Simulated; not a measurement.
# GaP, a composed functional: a self-consistent calculation at fixed positions

Program: an electronic-structure code (development build), plane waves with its own PAW datasets. The cell is a known structure type with other elements put in, at an estimated volume. It was generated, and needn't be a real material.

## Input

Lengths are in Å, energies in eV and positions fractional. Keys for the starting density, mixing and convergence are left out.

```yaml
crystal:
  lattice:
    - [0.0, 3.574517, 0.0]
    - [3.574517, 0.0, 0.0]
    - [1.787258, 1.787258, -2.78189]
  atoms:
    - { symbol: Ga, position: [0.0, 0.0, 0.0] }
    - { symbol: P, position: [0.428, 0.428, 0.144] }
kpoints:
  mp_grid: { grid: [4, 4, 4], shift: [0, 0, 0] }
magnetization:
  spin_polarized: false
scf:
  occupations: { method: fermi_dirac }
hamiltonian:
  pseudopotentials: { kind: paw }
  xc:
    exchange: pbe
    correlation: pbe
    exx: { coeff: 0.34, omega: 0.301 }
basis:
  ecutwfc: 420
```

## Result

The hybrid ran on the mesh above. Its free energy and density were then corrected to a 6×6×6 mesh, by adding the change that a PBE run showed between the two meshes.

- Free energy: -4539.9818 eV per cell, -2269.9909 eV per atom (its zero depends on the PAW datasets)
- Valence electrons: 18
- k-points at the start of the run: 13
- Spin: not polarised

Electrons near each atom are the smooth valence density's integral over a sphere (radii in Å: Ga 1.40, P 1.39). The spheres may overlap, only waves up to 11 Å⁻¹ are summed, and the values aren't ionic charges.

| Atom | Electrons |
|---|---|
| Ga 1 | 11.99 |
| P 2 | 4.62 |

Long-wave Fourier components of the smooth valence density, as its integral over the cell times exp(-iG·r), in electrons:

| h k l | d, Å | Re | Im |
|---|---|---|---|
| 0 1 0 | 3.007 | 7.42 | -0.84 |
| 0 1 1 | 3.007 | 7.42 | 0.84 |
| 1 0 0 | 3.007 | 7.42 | -0.84 |
| 1 0 1 | 3.007 | 7.42 | 0.84 |
| 0 0 1 | 2.782 | 9.57 | -1.12 |
| 1 1 1 | 2.528 | 9.26 | 0.00 |
| 1 -1 0 | 2.528 | 9.26 | 0.00 |
| 1 1 0 | 1.871 | 6.66 | 0.06 |
| 1 1 2 | 1.871 | 6.66 | -0.06 |
| 1 -1 1 | 1.871 | 6.66 | -0.06 |
| 1 -1 -1 | 1.871 | 6.66 | 0.06 |
| 0 2 1 | 1.787 | 6.37 | 0.00 |
| 2 0 1 | 1.787 | 6.37 | 0.00 |
| 0 1 2 | 1.646 | 5.94 | -0.15 |

This state isn't known to be the ground state.
